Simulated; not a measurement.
# TaSe2Pb, PBEsol: a self-consistent calculation at fixed positions

Program: an electronic-structure code (development build), plane waves with its own PAW datasets. The cell is strained, with displaced atoms. It was generated, and needn't be a real material.

## Input

Lengths are in Å, energies in eV and positions fractional. Keys for the starting density, mixing and convergence are left out.

```yaml
crystal:
  lattice:
    - [3.46695, 0.00036, -0.000399]
    - [-1.733163, 3.003866, 0.003384]
    - [-0.001085, 0.009995, 9.428189]
  atoms:
    - { symbol: Ta, position: [0.373959, 0.670022, 0.498806] }
    - { symbol: Se, position: [0.014054, 0.011387, 0.295064] }
    - { symbol: Se, position: [0.982953, 0.953777, 0.688038] }
    - { symbol: Pb, position: [0.981586, 0.975338, 0.001574] }
kpoints:
  mp_grid: { grid: [6, 6, 2], shift: [0.0, 0.0, 0.5] }
magnetization:
  spin_polarized: false
scf:
  occupations: { method: cold, width: 0.2107 }
  lower_state_search: "off"
hamiltonian:
  pseudopotentials: { kind: paw }
  xc: pbesol
basis:
  ecutwfc: 420
```

## Result

- Free energy: -32411.8553 eV per cell, -8102.9638 eV per atom (its zero depends on the PAW datasets)
- Energy extrapolated to zero smearing: -32411.8577 eV per cell
- Valence electrons: 59
- k-points at the start of the run: 36
- Spin: not polarised

Electrons near each atom are the smooth valence density's integral over a sphere (radii in Å: Ta 1.40, Se 1.40, Pb 1.40). The spheres may overlap, only waves up to 11 Å⁻¹ are summed, and the values aren't ionic charges.

| Atom | Electrons |
|---|---|
| Ta 1 | 10.98 |
| Se 2 | 15.04 |
| Se 3 | 15.10 |
| Pb 4 | 11.95 |

Long-wave Fourier components of the smooth valence density, as the integral over the cell of the density times exp(-iG·r), in electrons:

| h k l | d, Å | Re | Im |
|---|---|---|---|
| 0 0 1 | 9.428 | -9.11 | -0.76 |
| 0 0 2 | 4.714 | -0.94 | -2.29 |
| 0 0 3 | 3.143 | 19.9 | 2.67 |
| 0 1 0 | 3.004 | 25.5 | 9.18 |
| 1 0 0 | 3.003 | 24.4 | -3.55 |
| 1 -1 0 | 3.003 | 27.1 | 3.77 |
| 0 1 1 | 2.864 | -0.30 | -5.99 |
| 1 0 1 | 2.862 | 2.47 | 4.55 |
| 1 -1 -1 | 2.862 | 0.30 | -4.78 |
| 1 0 -1 | 2.861 | 6.37 | 5.38 |
| 0 1 -1 | 2.861 | 6.64 | -4.41 |
| 1 -1 1 | 2.860 | 3.57 | -5.93 |
| 0 1 2 | 2.536 | -8.83 | 2.58 |
| 1 -1 -2 | 2.534 | -9.00 | 7.69 |

This state isn't known to be the ground state.
